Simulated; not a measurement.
# B3N6LiSr4, r2SCAN: a self-consistent calculation at fixed positions

Program: an electronic-structure code (development build), plane waves with its own PAW datasets. The cell matches entry 8103449 of the Crystallography Open Database, at 1.002 times its volume per atom.

## Input

Lengths are in Å, energies in eV and positions fractional. Keys for the starting density, mixing and convergence are left out.

```yaml
crystal:
  lattice:
    - [-3.730528, 3.730528, 3.730528]
    - [3.730528, -3.730528, 3.730528]
    - [3.730528, 3.730528, -3.730528]
  atoms:
    - { symbol: B, position: [0.0, 0.5, 0.5] }
    - { symbol: B, position: [0.5, 0.0, 0.5] }
    - { symbol: B, position: [0.5, 0.5, 0.0] }
    - { symbol: "N", position: [0.0, 0.3179, 0.3179] }
    - { symbol: "N", position: [0.3179, 0.0, 0.3179] }
    - { symbol: "N", position: [0.0, 0.6821, 0.6821] }
    - { symbol: "N", position: [0.6821, 0.0, 0.6821] }
    - { symbol: "N", position: [0.3179, 0.3179, 0.0] }
    - { symbol: "N", position: [0.6821, 0.6821, 0.0] }
    - { symbol: Li, position: [0.0, 0.0, 0.0] }
    - { symbol: Sr, position: [0.5, 0.5, 0.5] }
    - { symbol: Sr, position: [0.5, 0.0, 0.0] }
    - { symbol: Sr, position: [0.0, 0.0, 0.5] }
    - { symbol: Sr, position: [0.0, 0.5, 0.0] }
kpoints:
  mp_grid: { grid: [4, 4, 4], shift: [0.0, 0.0, 0.0] }
magnetization:
  spin_polarized: false
scf:
  occupations: { method: fermi_dirac }
  lower_state_search: "off"
hamiltonian:
  pseudopotentials: { kind: paw }
  xc: r2scan
basis:
  ecutwfc: 500
```

## Result

- Free energy: -17222.0256 eV per cell, -1230.1447 eV per atom (its zero depends on the PAW datasets)
- Energy extrapolated to zero smearing: -17222.0256 eV per cell
- Valence electrons: 82
- k-points at the start of the run: 8
- Spin: not polarised

Electrons near each atom are the smooth valence density's integral over a sphere (radii in Å: B 1.15, N 1.02, Li 1.40, Sr 1.40). The spheres may overlap, only waves up to 11 Å⁻¹ are summed, and the values aren't ionic charges.

| Atom | Electrons |
|---|---|
| B 1 | 4.31 |
| B 2 | 4.31 |
| B 3 | 4.31 |
| N 4 | 5.09 |
| N 5 | 5.09 |
| N 6 | 5.09 |
| N 7 | 5.09 |
| N 8 | 5.09 |
| N 9 | 5.09 |
| Li 10 | 2.74 |
| Sr 11 | 8.08 |
| Sr 12 | 8.08 |
| Sr 13 | 8.08 |
| Sr 14 | 8.08 |

Long-wave Fourier components of the smooth valence density, as its integral over the cell times exp(-iG·r), in electrons:

| h k l | d, Å | Re | Im |
|---|---|---|---|
| 0 0 1 | 5.276 | 1.87 | 0.00 |
| 0 1 0 | 5.276 | 1.87 | 0.00 |
| 0 1 -1 | 5.276 | 1.87 | 0.00 |
| 1 0 0 | 5.276 | 1.87 | 0.00 |
| 1 0 -1 | 5.276 | 1.87 | 0.00 |
| 1 -1 0 | 5.276 | 1.87 | 0.00 |
| 1 1 -1 | 3.731 | -5.16 | 0.00 |
| 1 -1 1 | 3.731 | -5.16 | 0.00 |
| 1 -1 -1 | 3.731 | -5.16 | 0.00 |
| 0 1 1 | 3.046 | -10.2 | 0.00 |
| 0 1 -2 | 3.046 | -10.2 | 0.00 |
| 0 2 -1 | 3.046 | -10.2 | 0.00 |
| 1 0 1 | 3.046 | -10.2 | 0.00 |
| 1 0 -2 | 3.046 | -10.2 | 0.00 |

This state isn't known to be the ground state.
